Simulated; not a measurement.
# Sb2S2I2, BLYP: a self-consistent calculation at fixed positions

Program: an electronic-structure code (development build), plane waves with its own PAW datasets. The cell is a known structure type with other elements put in, at an estimated volume. It was generated, and needn't be a real material.

## Input

Lengths are in Å, energies in eV and positions fractional. Keys for the starting density, mixing and convergence are left out.

```yaml
crystal:
  lattice:
    - [7.308411, 0.0, 0.0]
    - [0.394982, 5.75897, 3.795585]
    - [-1.137447, -0.980621, 3.795585]
  atoms:
    - { symbol: Sb, position: [0.75337, 0.51507, 0.61913] }
    - { symbol: Sb, position: [0.24663, 0.48493, 0.38087] }
    - { symbol: S, position: [0.09445, 0.25352, 0.92048] }
    - { symbol: S, position: [0.90555, 0.74648, 0.07952] }
    - { symbol: I, position: [0.63647, 0.20036, 0.21804] }
    - { symbol: I, position: [0.36353, 0.79964, 0.78196] }
kpoints:
  mp_grid: { grid: [3, 3, 5], shift: [0.0, 0.5, 0.5] }
magnetization:
  spin_polarized: false
scf:
  occupations: { method: fermi_dirac }
  lower_state_search: "off"
hamiltonian:
  pseudopotentials: { kind: paw }
  xc: blyp
basis:
  ecutwfc: 420
```

## Result

- Free energy: -29878.1179 eV per cell, -4979.6863 eV per atom (its zero depends on the PAW datasets)
- Energy extrapolated to zero smearing: -29878.1178 eV per cell
- Valence electrons: 76
- k-points at the start of the run: 23
- Spin: not polarised

Electrons near each atom are the smooth valence density's integral over a sphere (radii in Å: Sb 1.40, S 1.32, I 1.40). The spheres may overlap, only waves up to 11 Å⁻¹ are summed, and the values aren't ionic charges.

| Atom | Electrons |
|---|---|
| Sb 1 | 12.80 |
| Sb 2 | 12.80 |
| S 3 | 5.11 |
| S 4 | 5.11 |
| I 5 | 15.09 |
| I 6 | 15.09 |

Long-wave Fourier components of the smooth valence density, as the integral over the cell of the density times exp(-iG·r), in electrons:

| h k l | d, Å | Re | Im |
|---|---|---|---|
| 1 0 0 | 6.938 | -10.7 | 0.00 |
| 0 1 0 | 6.525 | -16.8 | 0.00 |
| 1 1 0 | 5.160 | 6.52 | 0.00 |
| 1 -1 0 | 4.429 | -17.9 | 0.00 |
| 1 0 -1 | 3.796 | -3.95 | 0.00 |
| 0 1 1 | 3.796 | -3.95 | 0.00 |
| 0 0 1 | 3.709 | -4.04 | 0.00 |
| 1 -1 -1 | 3.706 | -4.04 | 0.00 |
| 2 0 0 | 3.469 | -20.3 | 0.00 |
| 2 1 0 | 3.276 | -8.49 | 0.00 |
| 0 2 0 | 3.263 | -5.15 | 0.00 |
| 1 2 0 | 3.142 | 19.9 | 0.00 |
| 1 1 1 | 3.049 | 32.2 | 0.00 |
| 2 0 -1 | 3.048 | 32.2 | 0.00 |

This state isn't known to be the ground state.
